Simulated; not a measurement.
# Si6P6, PBE: a self-consistent calculation at fixed positions

Program: an electronic-structure code (development build), plane waves with its own PAW datasets. The cell is a known structure type with other elements put in, at an estimated volume. It was generated, and needn't be a real material.

## Input

Lengths are in Å, energies in eV and positions fractional. Keys for the starting density, mixing and convergence are left out.

```yaml
crystal:
  lattice:
    - [0.0, 3.510026, 0.0]
    - [7.33882, -1.755013, 0.0]
    - [1.73096, 0.0, -8.710857]
  atoms:
    - { symbol: Si, position: [0.06997, 0.13994, 0.90662] }
    - { symbol: Si, position: [0.93003, 0.86006, 0.09338] }
    - { symbol: Si, position: [0.62714, 0.25428, 0.57236] }
    - { symbol: Si, position: [0.37286, 0.74572, 0.42764] }
    - { symbol: Si, position: [0.74777, 0.49554, 0.7139] }
    - { symbol: Si, position: [0.25223, 0.50446, 0.2861] }
    - { symbol: P, position: [0.65278, 0.30556, 0.31262] }
    - { symbol: P, position: [0.34722, 0.69444, 0.68738] }
    - { symbol: P, position: [0.65959, 0.31918, 0.95299] }
    - { symbol: P, position: [0.34041, 0.68082, 0.04701] }
    - { symbol: P, position: [0.03478, 0.06956, 0.66513] }
    - { symbol: P, position: [0.96522, 0.93044, 0.33487] }
kpoints:
  mp_grid: { grid: [5, 3, 2], shift: [0.5, 0.0, 0.5] }
magnetization:
  spin_polarized: false
scf:
  occupations: { method: fermi_dirac }
  lower_state_search: "off"
hamiltonian:
  pseudopotentials: { kind: paw }
  xc: pbe
basis:
  ecutwfc: 420
```

## Result

- Free energy: -8350.5384 eV per cell, -695.8782 eV per atom (its zero depends on the PAW datasets)
- Energy extrapolated to zero smearing: -8350.5331 eV per cell
- Valence electrons: 54
- k-points at the start of the run: 15
- Spin: not polarised

Electrons near each atom are the smooth valence density's integral over a sphere (radii in Å: Si 1.40, P 1.39). The spheres may overlap, only waves up to 11 Å⁻¹ are summed, and the values aren't ionic charges.

| Atom | Electrons |
|---|---|
| Si 1 | 3.63 |
| Si 2 | 3.63 |
| Si 3 | 3.69 |
| Si 4 | 3.69 |
| Si 5 | 3.71 |
| Si 6 | 3.71 |
| P 7 | 4.72 |
| P 8 | 4.72 |
| P 9 | 4.71 |
| P 10 | 4.71 |
| P 11 | 4.70 |
| P 12 | 4.70 |

Long-wave Fourier components of the smooth valence density, as the integral over the cell of the density times exp(-iG·r), in electrons:

| h k l | d, Å | Re | Im |
|---|---|---|---|
| 0 0 1 | 8.711 | -1.43 | 0.00 |
| 0 1 0 | 7.198 | -1.29 | 0.00 |
| 0 1 1 | 6.171 | 2.14 | 0.00 |
| 0 1 -1 | 5.083 | -4.04 | 0.00 |
| 0 0 2 | 4.355 | -1.86 | 0.00 |
| 0 1 2 | 4.097 | 5.47 | 0.00 |
| 0 2 0 | 3.599 | -4.46 | 0.00 |
| 0 2 1 | 3.582 | 4.83 | 0.00 |
| 0 1 -2 | 3.441 | -2.54 | 0.00 |
| 1 0 0 | 3.410 | -0.05 | 0.00 |
| 1 -1 0 | 3.410 | -0.05 | 0.00 |
| 1 0 1 | 3.226 | 0.45 | 0.00 |
| 1 -1 -1 | 3.226 | 0.45 | 0.00 |
| 1 0 -1 | 3.127 | 0.02 | 0.00 |

This state isn't known to be the ground state.
